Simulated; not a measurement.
# BrLuO4Bi2, a composed functional: a self-consistent calculation at fixed positions

Program: an electronic-structure code (development build), plane waves with its own PAW datasets. The cell is a known structure type with other elements put in, at an estimated volume. It was generated, and needn't be a real material.

## Input

Lengths are in Å, energies in eV and positions fractional. Keys for the starting density, mixing and convergence are left out.

```yaml
crystal:
  lattice:
    - [3.883295, 0.0, 0.0]
    - [0.0, 3.883295, 0.0]
    - [0.0, 0.0, 8.995203]
  atoms:
    - { symbol: Br, position: [0.0, 0.0, 0.5] }
    - { symbol: Lu, position: [0.0, 0.0, 0.0] }
    - { symbol: O, position: [0.5, 0.0, 0.848] }
    - { symbol: O, position: [0.0, 0.5, 0.848] }
    - { symbol: O, position: [0.5, 0.0, 0.152] }
    - { symbol: O, position: [0.0, 0.5, 0.152] }
    - { symbol: Bi, position: [0.5, 0.5, 0.7193] }
    - { symbol: Bi, position: [0.5, 0.5, 0.2807] }
kpoints:
  mp_grid: { grid: [5, 5, 2], shift: [0.0, 0.0, 0.5] }
magnetization:
  spin_polarized: false
scf:
  occupations: { method: fermi_dirac }
  lower_state_search: "off"
hamiltonian:
  pseudopotentials: { kind: paw }
  xc: { exchange: { rpbe: 0.41, b88: 0.59 }, correlation: pbe }
basis:
  ecutwfc: 420
```

## Result

- Free energy: -44689.8266 eV per cell, -5586.2283 eV per atom (its zero depends on the PAW datasets)
- Energy extrapolated to zero smearing: -44689.8265 eV per cell
- Valence electrons: 86
- k-points at the start of the run: 6
- Spin: not polarised

Electrons near each atom are the smooth valence density's integral over a sphere (radii in Å: Br 1.40, Lu 1.40, O 0.95, Bi 1.40). The spheres may overlap, only waves up to 11 Å⁻¹ are summed, and the values aren't ionic charges.

| Atom | Electrons |
|---|---|
| Br 1 | 6.10 |
| Lu 2 | 22.87 |
| O 3 | 5.68 |
| O 4 | 5.68 |
| O 5 | 5.68 |
| O 6 | 5.68 |
| Bi 7 | 12.71 |
| Bi 8 | 12.71 |

Long-wave Fourier components of the smooth valence density, as its integral over the cell times exp(-iG·r), in electrons:

| h k l | d, Å | Re | Im |
|---|---|---|---|
| 0 0 1 | 8.995 | 25.6 | 0.00 |
| 0 0 2 | 4.498 | -1.77 | 0.00 |
| 0 1 0 | 3.883 | 4.16 | 0.00 |
| 1 0 0 | 3.883 | 4.16 | 0.00 |
| 0 1 1 | 3.565 | 18.7 | 0.00 |
| 0 1 -1 | 3.565 | 18.7 | 0.00 |
| 1 0 1 | 3.565 | 18.7 | 0.00 |
| 1 0 -1 | 3.565 | 18.7 | 0.00 |
| 0 0 3 | 2.998 | 5.51 | 0.00 |
| 0 1 2 | 2.939 | 34.0 | 0.00 |
| 0 1 -2 | 2.939 | 34.0 | 0.00 |
| 1 0 2 | 2.939 | 34.0 | 0.00 |
| 1 0 -2 | 2.939 | 34.0 | 0.00 |
| 1 1 0 | 2.746 | 15.9 | 0.00 |

This state isn't known to be the ground state.
